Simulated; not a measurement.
# Bi2Ag2K4, PBEsol: a self-consistent calculation at fixed positions

Program: an electronic-structure code (development build), plane waves with its own PAW datasets. The cell is a known structure type with other elements put in, at an estimated volume, with no exact symmetry. It was generated, and needn't be a real material.

## Input

Lengths are in Å, energies in eV and positions fractional. Keys for the starting density, mixing and convergence are left out.

```yaml
crystal:
  lattice:
    - [5.19790403, 3.96029579, 0.14486096]
    - [5.19485188, -3.95645022, 0.12813689]
    - [-0.16364319, -0.01263248, -6.24324173]
  atoms:
    - { symbol: Bi, position: [0.227603, 0.80202, 0.763752] }
    - { symbol: Bi, position: [0.761171, 0.251383, 0.259176] }
    - { symbol: Ag, position: [0.491802, 0.47911, 0.020122] }
    - { symbol: Ag, position: [0.511581, 0.48523, 0.508277] }
    - { symbol: K, position: [0.659587, 0.972434, 0.730616] }
    - { symbol: K, position: [0.310621, 0.037203, 0.203776] }
    - { symbol: K, position: [0.933846, 0.696328, 0.277507] }
    - { symbol: K, position: [0.0291, 0.321855, 0.798081] }
kpoints:
  mp_grid: { grid: [3, 3, 3], shift: [0.0, 0.0, 0.0] }
magnetization:
  spin_polarized: false
scf:
  occupations: { method: fermi_dirac }
  lower_state_search: "off"
hamiltonian:
  pseudopotentials: { kind: paw }
  xc: pbesol
basis:
  ecutwfc: 420
```

## Result

- Free energy: -45594.0123 eV per cell, -5699.2515 eV per atom (its zero depends on the PAW datasets)
- Energy extrapolated to zero smearing: -45594.0106 eV per cell
- Valence electrons: 104
- k-points at the start of the run: 14
- Spin: not polarised

Electrons near each atom are the smooth valence density's integral over a sphere (radii in Å: Bi 1.40, Ag 1.40, K 1.40). The spheres may overlap, only waves up to 11 Å⁻¹ are summed, and the values aren't ionic charges.

| Atom | Electrons |
|---|---|
| Bi 1 | 12.99 |
| Bi 2 | 13.18 |
| Ag 3 | 18.17 |
| Ag 4 | 18.14 |
| K 5 | 7.86 |
| K 6 | 7.87 |
| K 7 | 7.85 |
| K 8 | 7.86 |

Long-wave Fourier components of the smooth valence density, as the integral over the cell of the density times exp(-iG·r), in electrons:

| h k l | d, Å | Re | Im |
|---|---|---|---|
| 1 0 0 | 6.297 | -24.1 | 1.46 |
| 0 1 0 | 6.293 | -21.1 | -4.60 |
| 0 0 1 | 6.237 | 2.44 | -1.23 |
| 1 1 0 | 5.191 | 38.5 | -0.92 |
| 1 0 -1 | 4.511 | -13.5 | -7.80 |
| 0 1 -1 | 4.495 | 13.7 | -6.96 |
| 0 1 1 | 4.368 | -11.3 | 2.01 |
| 1 0 1 | 4.356 | 14.7 | -5.70 |
| 1 1 -1 | 4.097 | -2.22 | -0.73 |
| 1 -1 0 | 3.958 | 5.57 | -8.28 |
| 1 1 1 | 3.891 | 0.29 | -3.28 |
| 1 -1 -1 | 3.348 | 15.6 | 4.36 |
| 1 -1 1 | 3.336 | -16.8 | -2.10 |
| 2 1 0 | 3.172 | -37.9 | -4.57 |

This state isn't known to be the ground state.
